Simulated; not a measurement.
# YSi2Hg2, PBE: a self-consistent calculation at fixed positions

Program: an electronic-structure code (development build), plane waves with its own PAW datasets. The cell is a known structure type with other elements put in, at an estimated volume. It was generated, and needn't be a real material.

## Input

Lengths are in Å, energies in eV and positions fractional. Keys for the starting density, mixing and convergence are left out.

```yaml
crystal:
  lattice:
    - [0.0, 4.563578, 0.0]
    - [4.563578, 0.0, 0.0]
    - [2.281789, 2.281789, -5.195584]
  atoms:
    - { symbol: "Y", position: [0.0, 0.0, 0.0] }
    - { symbol: Si, position: [0.378, 0.378, 0.244] }
    - { symbol: Si, position: [0.622, 0.622, 0.756] }
    - { symbol: Hg, position: [0.75, 0.25, 0.5] }
    - { symbol: Hg, position: [0.25, 0.75, 0.5] }
kpoints:
  mp_grid: { grid: [4, 4, 4], shift: [0.0, 0.0, 0.0] }
magnetization:
  spin_polarized: false
scf:
  occupations: { method: gaussian, width: 0.0106 }
  lower_state_search: "off"
hamiltonian:
  pseudopotentials: { kind: paw }
  xc: pbe
basis:
  ecutwfc: 420
```

## Result

- Free energy: -32746.7713 eV per cell, -6549.3543 eV per atom (its zero depends on the PAW datasets)
- Energy extrapolated to zero smearing: -32746.7711 eV per cell
- Valence electrons: 59
- k-points at the start of the run: 13
- Spin: not polarised

Electrons near each atom are the smooth valence density's integral over a sphere (radii in Å: Y 1.40, Si 1.40, Hg 1.40). The spheres may overlap, only waves up to 11 Å⁻¹ are summed, and the values aren't ionic charges.

| Atom | Electrons |
|---|---|
| Y 1 | 8.69 |
| Si 2 | 3.31 |
| Si 3 | 3.31 |
| Hg 4 | 18.79 |
| Hg 5 | 18.79 |

Long-wave Fourier components of the smooth valence density, as its integral over the cell times exp(-iG·r), in electrons:

| h k l | d, Å | Re | Im |
|---|---|---|---|
| 0 0 1 | 5.196 | -25.4 | 0.00 |
| 0 1 0 | 4.178 | 4.03 | 0.00 |
| 0 1 1 | 4.178 | 4.03 | 0.00 |
| 1 0 0 | 4.178 | 4.03 | 0.00 |
| 1 0 1 | 4.178 | 4.03 | 0.00 |
| 1 1 1 | 3.227 | -18.3 | 0.00 |
| 1 -1 0 | 3.227 | -18.3 | 0.00 |
| 0 1 2 | 2.759 | 5.71 | 0.00 |
| 0 1 -1 | 2.759 | 5.71 | 0.00 |
| 1 0 2 | 2.759 | 5.71 | 0.00 |
| 1 0 -1 | 2.759 | 5.71 | 0.00 |
| 1 1 0 | 2.741 | 27.7 | 0.00 |
| 1 1 2 | 2.741 | 27.7 | 0.00 |
| 1 -1 1 | 2.741 | 27.7 | 0.00 |

This state isn't known to be the ground state.
